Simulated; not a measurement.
# Pb4As2, a composed functional: a self-consistent calculation at fixed positions

Program: an electronic-structure code (development build), plane waves with its own PAW datasets. The cell is a known structure type with other elements put in, at an estimated volume. It was generated, and needn't be a real material.

## Input

Lengths are in Å, energies in eV and positions fractional. Keys for the starting density, mixing and convergence are left out.

```yaml
crystal:
  lattice:
    - [4.414732, 0.0, 0.0]
    - [2.207366, -7.985328, 0.0]
    - [0.0, 0.0, -4.317705]
  atoms:
    - { symbol: Pb, position: [0.43, 0.14, 0.75] }
    - { symbol: Pb, position: [0.57, 0.86, 0.25] }
    - { symbol: As, position: [0.1, 0.8, 0.75] }
    - { symbol: As, position: [0.9, 0.2, 0.25] }
    - { symbol: Pb, position: [0.75, 0.5, 0.75] }
    - { symbol: Pb, position: [0.25, 0.5, 0.25] }
kpoints:
  mp_grid: { grid: [4, 3, 4], shift: [0.5, 0.0, 0.5] }
magnetization:
  spin_polarized: false
scf:
  occupations: { method: methfessel_paxton, width: 0.0677 }
  lower_state_search: "off"
hamiltonian:
  pseudopotentials: { kind: paw }
  xc: { exchange: { rpbe: 0.2, pbe: 0.8 }, correlation: lda }
basis:
  ecutwfc: 420
```

## Result

- Free energy: -57811.9470 eV per cell, -9635.3245 eV per atom (its zero depends on the PAW datasets)
- Energy extrapolated to zero smearing: -57811.9458 eV per cell
- Valence electrons: 86
- k-points at the start of the run: 12
- Spin: not polarised

Electrons near each atom are the smooth valence density's integral over a sphere (radii in Å: Pb 1.40, As 1.40). The spheres may overlap, only waves up to 11 Å⁻¹ are summed, and the values aren't ionic charges.

| Atom | Electrons |
|---|---|
| Pb 1 | 12.03 |
| Pb 2 | 12.03 |
| As 3 | 13.92 |
| As 4 | 13.92 |
| Pb 5 | 12.10 |
| Pb 6 | 12.10 |

Long-wave Fourier components of the smooth valence density, as its integral over the cell times exp(-iG·r), in electrons:

| h k l | d, Å | Re | Im |
|---|---|---|---|
| 0 1 0 | 7.985 | -0.43 | 0.00 |
| 1 0 0 | 4.255 | 1.65 | 0.00 |
| 1 1 0 | 4.255 | 1.67 | 0.00 |
| 0 2 0 | 3.993 | -3.59 | 0.00 |
| 0 1 1 | 3.798 | -7.78 | 0.00 |
| 0 1 -1 | 3.798 | 7.78 | 0.00 |
| 1 2 0 | 3.398 | -10.9 | 0.00 |
| 1 -1 0 | 3.398 | -10.9 | 0.00 |
| 1 0 1 | 3.031 | 3.27 | 0.00 |
| 1 0 -1 | 3.031 | -3.27 | 0.00 |
| 1 1 1 | 3.031 | -3.26 | 0.00 |
| 1 1 -1 | 3.031 | 3.26 | 0.00 |
| 0 2 1 | 2.931 | 2.69 | 0.00 |
| 0 2 -1 | 2.931 | -2.69 | 0.00 |

This state isn't known to be the ground state.
